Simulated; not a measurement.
# PdHgCl6Cs2, r2SCAN: a self-consistent calculation at fixed positions

Program: an electronic-structure code (development build), plane waves with its own PAW datasets. The cell is strained, with displaced atoms. It was generated, and needn't be a real material.

## Input

Lengths are in Å, energies in eV and positions fractional. Keys for the starting density, mixing and convergence are left out.

```yaml
crystal:
  lattice:
    - [-0.046941, 7.364057, 0.083408]
    - [7.439691, -0.046941, 0.102045]
    - [3.621722, 3.59754, -5.353976]
  atoms:
    - { symbol: Pd, position: [0.994911, 0.99762, 0.024869] }
    - { symbol: Hg, position: [0.505319, 0.476964, 0.002108] }
    - { symbol: Cl, position: [0.313029, 0.303594, 0.380455] }
    - { symbol: Cl, position: [0.685371, 0.667266, 0.608499] }
    - { symbol: Cs, position: [0.739471, 0.256435, 0.48587] }
    - { symbol: Cs, position: [0.248219, 0.742453, 0.51935] }
    - { symbol: Cl, position: [0.195338, 0.219305, 0.034022] }
    - { symbol: Cl, position: [0.232863, 0.817325, 0.99333] }
    - { symbol: Cl, position: [0.791313, 0.795897, 0.961433] }
    - { symbol: Cl, position: [0.76629, 0.220831, 0.986026] }
kpoints:
  mp_grid: { grid: [3, 3, 4], shift: [0.0, 0.5, 0.0] }
magnetization:
  spin_polarized: false
scf:
  occupations: { method: methfessel_paxton, width: 0.056 }
  lower_state_search: "off"
hamiltonian:
  pseudopotentials: { kind: paw }
  xc: r2scan
basis:
  ecutwfc: 500
```

## Result

- Free energy: -38699.3608 eV per cell, -3869.9361 eV per atom (its zero depends on the PAW datasets)
- Energy extrapolated to zero smearing: -38699.3608 eV per cell
- Valence electrons: 98
- k-points at the start of the run: 19
- Spin: not polarised

Electrons near each atom are the smooth valence density's integral over a sphere (radii in Å: Pd 1.40, Hg 1.40, Cl 1.28, Cs 1.40). The spheres may overlap, only waves up to 11 Å⁻¹ are summed, and the values aren't ionic charges.

| Atom | Electrons |
|---|---|
| Pd 1 | 17.39 |
| Hg 2 | 19.07 |
| Cl 3 | 6.52 |
| Cl 4 | 6.41 |
| Cs 5 | 6.67 |
| Cs 6 | 6.67 |
| Cl 7 | 6.30 |
| Cl 8 | 6.30 |
| Cl 9 | 6.21 |
| Cl 10 | 6.25 |

Long-wave Fourier components of the smooth valence density, as its integral over the cell times exp(-iG·r), in electrons:

| h k l | d, Å | Re | Im |
|---|---|---|---|
| 0 1 0 | 6.222 | -0.43 | -3.30 |
| 1 0 0 | 6.164 | -1.71 | 1.24 |
| 0 1 1 | 6.064 | -1.69 | -5.12 |
| 1 0 1 | 6.035 | -1.72 | -1.12 |
| 0 0 1 | 5.444 | 34.1 | -1.82 |
| 1 -1 0 | 5.267 | 32.0 | -4.37 |
| 1 1 1 | 5.198 | 31.2 | 0.45 |
| 1 1 0 | 3.828 | 31.7 | 1.02 |
| 1 -1 1 | 3.792 | 30.0 | -4.77 |
| 1 -1 -1 | 3.779 | 29.6 | 1.40 |
| 0 2 1 | 3.719 | 28.3 | 6.07 |
| 1 1 2 | 3.695 | 27.8 | -3.52 |
| 2 0 1 | 3.681 | 27.5 | -2.92 |
| 0 1 -1 | 3.298 | 13.0 | -0.20 |

This state isn't known to be the ground state.
